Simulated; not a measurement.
# TmSi2Ru2, PBE: a self-consistent calculation at fixed positions

Program: an electronic-structure code (development build), plane waves with its own PAW datasets. The cell is disordered. It was generated, and needn't be a real material.

## Input

Lengths are in Å, energies in eV and positions fractional. Keys for the starting density, mixing and convergence are left out.

```yaml
crystal:
  lattice:
    - [4.58309, 0.554813, 0.887993]
    - [0.285389, 3.42059, 0.550089]
    - [-0.185587, -0.017786, 5.666608]
  atoms:
    - { symbol: Tm, position: [0.595, 0.862626, 0.404217] }
    - { symbol: Si, position: [0.989096, 0.262302, 0.613748] }
    - { symbol: Si, position: [0.388305, 0.33743, 0.75861] }
    - { symbol: Ru, position: [0.769213, 0.766879, 0.894292] }
    - { symbol: Ru, position: [0.211506, 0.541224, 0.160469] }
kpoints:
  mp_grid: { grid: [4, 5, 3], shift: [0.0, 0.0, 0.0] }
magnetization:
  spin_polarized: false
scf:
  occupations: { method: fermi_dirac }
  lower_state_search: "off"
hamiltonian:
  pseudopotentials: { kind: paw }
  xc: pbe
basis:
  ecutwfc: 420
```

## Result

- Free energy: -25939.3514 eV per cell, -5187.8703 eV per atom (its zero depends on the PAW datasets)
- Energy extrapolated to zero smearing: -25939.1324 eV per cell
- Valence electrons: 63
- k-points at the start of the run: 31
- Spin: not polarised

Electrons near each atom are the smooth valence density's integral over a sphere (radii in Å: Tm 1.40, Si 1.40, Ru 1.40). The spheres may overlap, only waves up to 11 Å⁻¹ are summed, and the values aren't ionic charges.

| Atom | Electrons |
|---|---|
| Tm 1 | 21.12 |
| Si 2 | 3.66 |
| Si 3 | 3.66 |
| Ru 4 | 15.17 |
| Ru 5 | 14.96 |

Long-wave Fourier components of the smooth valence density, as the integral over the cell of the density times exp(-iG·r), in electrons:

| h k l | d, Å | Re | Im |
|---|---|---|---|
| 0 0 1 | 5.558 | -0.49 | -9.93 |
| 1 0 0 | 4.543 | -10.6 | 9.63 |
| 1 0 1 | 3.759 | 3.38 | 1.22 |
| 0 1 0 | 3.361 | 0.90 | 23.3 |
| 1 0 -1 | 3.317 | 21.6 | -11.4 |
| 0 1 1 | 3.045 | -8.08 | 1.98 |
| 1 1 0 | 3.017 | -24.8 | 7.69 |
| 1 1 1 | 2.897 | 9.23 | 13.3 |
| 0 0 2 | 2.779 | 2.93 | 13.9 |
| 0 1 -1 | 2.733 | -15.8 | -2.63 |
| 1 0 2 | 2.517 | -26.4 | -3.79 |
| 1 -1 0 | 2.469 | 2.98 | 20.9 |
| 1 1 -1 | 2.460 | 1.94 | 6.33 |
| 0 1 2 | 2.283 | -8.45 | 19.4 |

This state isn't known to be the ground state. Spin polarisation was switched off, and a magnetic state may lie much lower.
